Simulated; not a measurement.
# Nb6Pb2, r2SCAN: a self-consistent calculation at fixed positions

Program: an electronic-structure code (development build), plane waves with its own PAW datasets. The cell is strained, with displaced atoms. It was generated, and needn't be a real material.

## Input

Lengths are in Å, energies in eV and positions fractional. Keys for the starting density, mixing and convergence are left out.

```yaml
crystal:
  lattice:
    - [5.462221, 0.048632, 0.136128]
    - [0.048632, 5.369423, -0.093413]
    - [0.136128, -0.093413, 5.34884]
  atoms:
    - { symbol: Nb, position: [0.247537, 0.044685, 0.54405] }
    - { symbol: Nb, position: [0.465043, 0.776987, 0.032138] }
    - { symbol: Nb, position: [0.728535, 0.982659, 0.503194] }
    - { symbol: Nb, position: [0.479153, 0.274052, 0.974216] }
    - { symbol: Nb, position: [0.992243, 0.519319, 0.739408] }
    - { symbol: Nb, position: [0.959503, 0.462022, 0.202021] }
    - { symbol: Pb, position: [0.025776, 0.007044, 0.011814] }
    - { symbol: Pb, position: [0.492624, 0.519132, 0.550721] }
kpoints:
  mp_grid: { grid: [4, 4, 4], shift: [0.5, 0.0, 0.5] }
magnetization:
  spin_polarized: false
scf:
  occupations: { method: fermi_dirac, width: 0.1239 }
  lower_state_search: "off"
hamiltonian:
  pseudopotentials: { kind: paw }
  xc: r2scan
basis:
  ecutwfc: 500
```

## Result

- Free energy: -51221.0521 eV per cell, -6402.6315 eV per atom (its zero depends on the PAW datasets)
- Energy extrapolated to zero smearing: -51220.8758 eV per cell
- Valence electrons: 106
- k-points at the start of the run: 32
- Spin: not polarised

Electrons near each atom are the smooth valence density's integral over a sphere (radii in Å: Nb 1.40, Pb 1.40). The spheres may overlap, only waves up to 11 Å⁻¹ are summed, and the values aren't ionic charges.

| Atom | Electrons |
|---|---|
| Nb 1 | 11.42 |
| Nb 2 | 11.39 |
| Nb 3 | 11.31 |
| Nb 4 | 11.46 |
| Nb 5 | 11.43 |
| Nb 6 | 11.43 |
| Pb 7 | 12.49 |
| Pb 8 | 12.45 |

Long-wave Fourier components of the smooth valence density, as its integral over the cell times exp(-iG·r), in electrons:

| h k l | d, Å | Re | Im |
|---|---|---|---|
| 1 0 0 | 5.456 | -1.41 | -2.96 |
| 0 1 0 | 5.366 | 0.15 | -2.15 |
| 0 0 1 | 5.341 | 3.01 | 5.81 |
| 1 0 1 | 3.918 | 8.19 | -6.43 |
| 1 1 0 | 3.863 | -1.49 | -6.04 |
| 0 1 -1 | 3.855 | -0.54 | 1.31 |
| 1 -1 0 | 3.790 | 2.81 | -1.08 |
| 1 0 -1 | 3.723 | 0.73 | -0.95 |
| 0 1 1 | 3.720 | 0.21 | -3.02 |
| 1 -1 1 | 3.183 | 1.08 | 0.09 |
| 1 1 1 | 3.146 | -1.68 | -2.18 |
| 1 1 -1 | 3.115 | 7.33 | -2.47 |
| 1 -1 -1 | 3.006 | -8.18 | -5.83 |
| 2 0 0 | 2.728 | 24.0 | 4.43 |

This state isn't known to be the ground state.
